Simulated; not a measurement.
# NClCa3, a composed functional: a self-consistent calculation at fixed positions

Program: an electronic-structure code (development build), plane waves with its own PAW datasets. The cell is a known structure type with other elements put in, then strained and with its atoms displaced. It was generated, and needn't be a real material.

## Input

Lengths are in Å, energies in eV and positions fractional. Keys for the starting density, mixing and convergence are left out.

```yaml
crystal:
  lattice:
    - [4.698156, 0.102674, 0.07704]
    - [0.102674, 4.873133, 0.034168]
    - [0.07704, 0.034168, 4.835459]
  atoms:
    - { symbol: "N", position: [0.036609, 0.045171, 0.989924] }
    - { symbol: Cl, position: [0.546701, 0.512543, 0.508246] }
    - { symbol: Ca, position: [0.003017, 0.526553, 0.53678] }
    - { symbol: Ca, position: [0.532371, 0.058558, 0.46682] }
    - { symbol: Ca, position: [0.46433, 0.497477, 0.031299] }
kpoints:
  mp_grid: { grid: [4, 4, 4], shift: [0.0, 0.0, 0.0] }
magnetization:
  spin_polarized: false
scf:
  occupations: { method: fermi_dirac, width: 0.0665 }
  lower_state_search: "off"
hamiltonian:
  pseudopotentials: { kind: paw }
  xc: { exchange: { slater: 0.36, b88: 0.64 }, correlation: vwn5 }
basis:
  ecutwfc: 420
```

## Result

- Free energy: -6916.5184 eV per cell, -1383.3037 eV per atom (its zero depends on the PAW datasets)
- Energy extrapolated to zero smearing: -6916.4853 eV per cell
- Valence electrons: 42
- k-points at the start of the run: 36
- Spin: not polarised

Electrons near each atom are the smooth valence density's integral over a sphere (radii in Å: N 1.02, Cl 1.28, Ca 1.40). The spheres may overlap, only waves up to 11 Å⁻¹ are summed, and the values aren't ionic charges.

| Atom | Electrons |
|---|---|
| N 1 | 4.32 |
| Cl 2 | 6.79 |
| Ca 3 | 8.94 |
| Ca 4 | 8.81 |
| Ca 5 | 8.74 |

Long-wave Fourier components of the smooth valence density, as its integral over the cell times exp(-iG·r), in electrons:

| h k l | d, Å | Re | Im |
|---|---|---|---|
| 0 1 0 | 4.869 | -9.05 | -2.50 |
| 0 0 1 | 4.833 | -8.22 | -0.77 |
| 1 0 0 | 4.693 | -7.80 | 0.18 |
| 1 1 0 | 3.453 | 1.89 | 2.66 |
| 0 1 1 | 3.453 | 1.37 | -1.66 |
| 1 0 1 | 3.422 | 1.62 | -0.61 |
| 0 1 -1 | 3.408 | 2.73 | 1.09 |
| 1 0 -1 | 3.315 | 1.60 | -8.30 |
| 1 -1 0 | 3.309 | 1.60 | -1.33 |
| 1 1 1 | 2.854 | 15.4 | -3.98 |
| 1 1 -1 | 2.767 | 13.4 | -1.94 |
| 1 -1 1 | 2.748 | 15.5 | 2.74 |
| 1 -1 -1 | 2.713 | 14.8 | 4.28 |
| 0 2 0 | 2.435 | 17.2 | -6.18 |

This state isn't known to be the ground state.
